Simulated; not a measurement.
# Sn3La9, a composed functional: a self-consistent calculation at fixed positions

Program: an electronic-structure code (development build), plane waves with its own PAW datasets. The cell is a slab in vacuum. It was generated, and needn't be a real material.

## Input

Lengths are in Å, energies in eV and positions fractional. Keys for the starting density, mixing and convergence are left out.

```yaml
crystal:
  lattice:
    - [5.155416, 0.0, 0.0]
    - [-0.305892, 5.342413, 0.0]
    - [0.0, 0.0, 30.17542009]
  atoms:
    - { symbol: Sn, position: [0.996615, 0.949905, 0.28243636] }
    - { symbol: Sn, position: [0.987797, 0.804931, 0.45400977] }
    - { symbol: Sn, position: [0.065603, 0.719616, 0.6234718] }
    - { symbol: La, position: [0.507398, 0.903551, 0.35876393] }
    - { symbol: La, position: [0.569501, 0.823489, 0.54051872] }
    - { symbol: La, position: [0.494663, 0.665734, 0.71143675] }
    - { symbol: La, position: [0.519151, 0.515611, 0.28168622] }
    - { symbol: La, position: [0.55624, 0.344021, 0.44782974] }
    - { symbol: La, position: [0.540941, 0.211468, 0.62571779] }
    - { symbol: La, position: [0.980485, 0.426854, 0.36833687] }
    - { symbol: La, position: [0.013276, 0.265504, 0.53722146] }
    - { symbol: La, position: [0.037727, 0.11976, 0.71831378] }
kpoints:
  mp_grid: { grid: [4, 4, 1], shift: [0.5, 0.0, 0.0] }
magnetization:
  spin_polarized: false
scf:
  occupations: { method: fermi_dirac }
  lower_state_search: "off"
hamiltonian:
  pseudopotentials: { kind: paw }
  xc: { exchange: r2scan, correlation: pbe }
efield:
  axis: 3
  dipole_correction: true
basis:
  ecutwfc: 500
```

## Result

- Free energy: -74492.3157 eV per cell, -6207.6930 eV per atom (its zero depends on the PAW datasets)
- Energy extrapolated to zero smearing: -74492.0567 eV per cell
- Valence electrons: 141
- k-points at the start of the run: 8
- Spin: not polarised

Electrons near each atom are the smooth valence density's integral over a sphere (radii in Å: Sn 1.40, La 1.40). The spheres may overlap, only waves up to 11 Å⁻¹ are summed, and the values aren't ionic charges.

| Atom | Electrons |
|---|---|
| Sn 1 | 12.19 |
| Sn 2 | 12.24 |
| Sn 3 | 12.18 |
| La 4 | 8.26 |
| La 5 | 8.25 |
| La 6 | 8.19 |
| La 7 | 8.18 |
| La 8 | 8.24 |
| La 9 | 8.22 |
| La 10 | 8.26 |
| La 11 | 8.23 |
| La 12 | 8.18 |

Long-wave Fourier components of the smooth valence density, as the integral over the cell of the density times exp(-iG·r), in electrons:

| h k l | d, Å | Re | Im |
|---|---|---|---|
| 0 0 1 | 30.175 | -86.3 | -4.25 |
| 0 0 2 | 15.088 | -5.69 | 1.10 |
| 0 0 3 | 10.059 | 29.4 | 4.29 |
| 0 0 4 | 7.544 | 4.96 | -1.84 |
| 0 0 5 | 6.035 | -17.3 | -7.32 |
| 0 1 0 | 5.342 | 6.77 | 14.6 |
| 0 1 1 | 5.261 | 0.07 | -9.50 |
| 0 1 -1 | 5.261 | -4.55 | -7.43 |
| 1 0 0 | 5.147 | 12.4 | 3.82 |
| 1 0 1 | 5.074 | -1.94 | -7.28 |
| 1 0 -1 | 5.074 | -14.4 | -1.70 |
| 0 1 2 | 5.036 | -3.35 | -2.96 |
| 0 1 -2 | 5.036 | -3.79 | -0.99 |
| 0 0 6 | 5.029 | -7.35 | 12.2 |

This state isn't known to be the ground state.
